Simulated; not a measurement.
# O21Be12Te3, r2SCAN: a self-consistent calculation at fixed positions

Program: an electronic-structure code (development build), plane waves with its own PAW datasets. The cell is a slab in vacuum. It was generated, and needn't be a real material.

## Input

Lengths are in Å, energies in eV and positions fractional. Keys for the starting density, mixing and convergence are left out.

```yaml
crystal:
  lattice:
    - [5.236887, 0.0, 0.0]
    - [2.618713, -4.536768, 0.0]
    - [0.0, 0.0, 22.189049]
  atoms:
    - { symbol: O, position: [0.06793, 0.022215, 0.165615] }
    - { symbol: O, position: [0.373188, 0.379277, 0.362919] }
    - { symbol: O, position: [0.715122, 0.702812, 0.548938] }
    - { symbol: O, position: [0.556265, 0.554222, 0.166636] }
    - { symbol: O, position: [0.885055, 0.891034, 0.359974] }
    - { symbol: O, position: [0.210713, 0.241896, 0.554558] }
    - { symbol: O, position: [0.051344, 0.558062, 0.171073] }
    - { symbol: O, position: [0.388197, 0.867805, 0.358924] }
    - { symbol: O, position: [0.703474, 0.214532, 0.553821] }
    - { symbol: O, position: [0.863438, 0.884215, 0.074787] }
    - { symbol: O, position: [0.158212, 0.228693, 0.269739] }
    - { symbol: O, position: [0.556984, 0.523974, 0.454864] }
    - { symbol: O, position: [0.355788, 0.884367, 0.070924] }
    - { symbol: O, position: [0.716916, 0.208672, 0.269469] }
    - { symbol: O, position: [0.025366, 0.560305, 0.450244] }
    - { symbol: O, position: [0.565607, 0.03588, 0.167131] }
    - { symbol: O, position: [0.853834, 0.376895, 0.356918] }
    - { symbol: O, position: [0.235959, 0.690378, 0.551792] }
    - { symbol: O, position: [0.902593, 0.374937, 0.07632] }
    - { symbol: O, position: [0.195846, 0.705658, 0.263637] }
    - { symbol: O, position: [0.546804, 0.050292, 0.45496] }
    - { symbol: Be, position: [0.902416, 0.866839, 0.144856] }
    - { symbol: Be, position: [0.192385, 0.211641, 0.337747] }
    - { symbol: Be, position: [0.537659, 0.559605, 0.531067] }
    - { symbol: Be, position: [0.730251, 0.713658, 0.04688] }
    - { symbol: Be, position: [0.055568, 0.017234, 0.243953] }
    - { symbol: Be, position: [0.346705, 0.393151, 0.433336] }
    - { symbol: Be, position: [0.362436, 0.87503, 0.143626] }
    - { symbol: Be, position: [0.690516, 0.21123, 0.331258] }
    - { symbol: Be, position: [0.029361, 0.545152, 0.527359] }
    - { symbol: Be, position: [0.862265, 0.346409, 0.148441] }
    - { symbol: Be, position: [0.206027, 0.700666, 0.335572] }
    - { symbol: Be, position: [0.540849, 0.05525, 0.533054] }
    - { symbol: Te, position: [0.044346, 0.022723, 0.02373] }
    - { symbol: Te, position: [0.365075, 0.39498, 0.214135] }
    - { symbol: Te, position: [0.726098, 0.725843, 0.413708] }
kpoints:
  mp_grid: { grid: [4, 4, 1], shift: [0.0, 0.0, 0.0] }
magnetization:
  spin_polarized: false
scf:
  occupations: { method: fermi_dirac }
  lower_state_search: "off"
hamiltonian:
  pseudopotentials: { kind: paw }
  xc: r2scan
basis:
  ecutwfc: 500
```

## Result

- Free energy: -34053.0019 eV per cell, -945.9167 eV per atom (its zero depends on the PAW datasets)
- Energy extrapolated to zero smearing: -34052.8206 eV per cell
- Valence electrons: 198
- k-points at the start of the run: 10
- Spin: not polarised

Electrons near each atom are the smooth valence density's integral over a sphere (radii in Å: O 0.95, Be 1.31, Te 1.40). The spheres may overlap, only waves up to 11 Å⁻¹ are summed, and the values aren't ionic charges.

| Atom | Electrons |
|---|---|
| O 1 | 6.13 |
| O 2 | 6.04 |
| O 3 | 5.91 |
| O 4 | 6.03 |
| O 5 | 6.00 |
| O 6 | 5.60 |
| O 7 | 6.09 |
| O 8 | 5.90 |
| O 9 | 5.55 |
| O 10 | 6.03 |
| O 11 | 5.90 |
| O 12 | 5.89 |
| O 13 | 6.00 |
| O 14 | 5.97 |
| O 15 | 6.31 |
| O 16 | 5.90 |
| O 17 | 5.89 |
| O 18 | 5.58 |
| O 19 | 5.87 |
| O 20 | 6.09 |
| O 21 | 6.05 |
| Be 22 | 5.82 |
| Be 23 | 5.08 |
| Be 24 | 5.60 |
| Be 25 | 3.55 |
| Be 26 | 5.14 |
| Be 27 | 5.27 |
| Be 28 | 5.59 |
| Be 29 | 6.14 |
| Be 30 | 5.12 |
| Be 31 | 5.04 |
| Be 32 | 5.06 |
| Be 33 | 4.82 |
| Te 34 | 14.95 |
| Te 35 | 15.78 |
| Te 36 | 16.64 |

Long-wave Fourier components of the smooth valence density, as the integral over the cell of the density times exp(-iG·r), in electrons:

| h k l | d, Å | Re | Im |
|---|---|---|---|
| 0 0 1 | 22.189 | -28.7 | -100 |
| 0 0 2 | 11.095 | 19.8 | -12.0 |
| 0 0 3 | 7.396 | -16.1 | -15.1 |
| 0 0 4 | 5.547 | 1.30 | -8.36 |
| 0 1 0 | 4.537 | -1.25 | 3.23 |
| 1 1 0 | 4.536 | 2.00 | 4.57 |
| 1 0 0 | 4.535 | 4.19 | 1.01 |
| 0 1 1 | 4.445 | 20.3 | -2.35 |
| 0 1 -1 | 4.445 | 27.3 | -12.1 |
| 1 1 1 | 4.444 | 32.1 | -13.3 |
| 1 1 -1 | 4.444 | 14.3 | -7.35 |
| 1 0 1 | 4.444 | 17.2 | -12.1 |
| 1 0 -1 | 4.444 | 27.8 | -13.3 |
| 0 0 5 | 4.438 | 25.4 | 5.93 |

This state isn't known to be the ground state.
